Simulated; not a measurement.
# TbAs, HSE06: a self-consistent calculation at fixed positions

Program: an electronic-structure code (development build), plane waves with its own PAW datasets. The cell is a known structure type with other elements put in, then strained and with its atoms displaced. It was generated, and needn't be a real material.

## Input

Lengths are in Å, energies in eV and positions fractional. Keys for the starting density, mixing and convergence are left out.

```yaml
crystal:
  lattice:
    - [-0.029407, 2.841252, 2.951703]
    - [2.87359, -0.002649, 2.924946]
    - [2.904587, 2.845492, -0.033646]
  atoms:
    - { symbol: Tb, position: [0.504152, 0.573866, 0.425886], spin: 6.0 }
    - { symbol: As, position: [0.010985, 0.998592, 0.970641] }
kpoints:
  mp_grid: { grid: [3, 3, 3], shift: [0, 0, 0] }
magnetization:
  spin_polarized: true
scf:
  occupations: { method: fermi_dirac }
hamiltonian:
  pseudopotentials: { kind: paw }
  xc: hse06
basis:
  ecutwfc: 420
```

## Result

The hybrid ran on the mesh above. Its free energy and density were then corrected to a 5×5×5 mesh, by adding the change that a PBE run showed between the two meshes.

- Free energy: -14805.9916 eV per cell, -7402.9958 eV per atom (its zero depends on the PAW datasets)
- Valence electrons: 34
- k-points at the start of the run: 14
- Spin: collinear
- Total spin moment of the cell: about 6.1 μB

Electrons near each atom are the smooth valence density's integral over a sphere (radii in Å: Tb 1.40, As 1.40). The spheres may overlap, only waves up to 11 Å⁻¹ are summed, and the values aren't ionic charges. The spin moments are the program's own, from other spheres that don't overlap.

| Atom | Electrons | Spin moment, μB |
|---|---|---|
| Tb 1 | 16.68 | 6.00 |
| As 2 | 14.35 | -0.07 |

Long-wave Fourier components of the smooth valence density, as its integral over the cell times exp(-iG·r), in electrons:

| h k l | d, Å | Re | Im |
|---|---|---|---|
| 0 0 1 | 3.375 | -0.37 | -3.61 |
| 1 0 0 | 3.368 | -1.54 | -0.43 |
| 0 1 0 | 3.328 | -0.19 | 5.67 |
| 1 1 1 | 3.324 | -1.58 | 1.66 |
| 1 1 0 | 2.955 | 20.0 | -5.89 |
| 0 1 1 | 2.903 | 20.9 | 1.94 |
| 1 0 1 | 2.845 | 19.6 | 5.75 |
| 1 0 -1 | 2.093 | 14.3 | -5.67 |
| 0 1 -1 | 2.052 | 11.9 | -7.56 |
| 1 2 1 | 2.050 | 14.2 | -2.72 |
| 2 1 1 | 2.047 | 15.1 | -0.01 |
| 1 1 2 | 2.032 | 13.9 | 5.49 |
| 1 -1 0 | 2.031 | 14.2 | 2.73 |
| 1 1 -1 | 1.784 | 2.34 | 3.76 |

This state isn't known to be the ground state. A hybrid can settle in a wrong state on a partly filled d or f shell, so these values are doubtful.
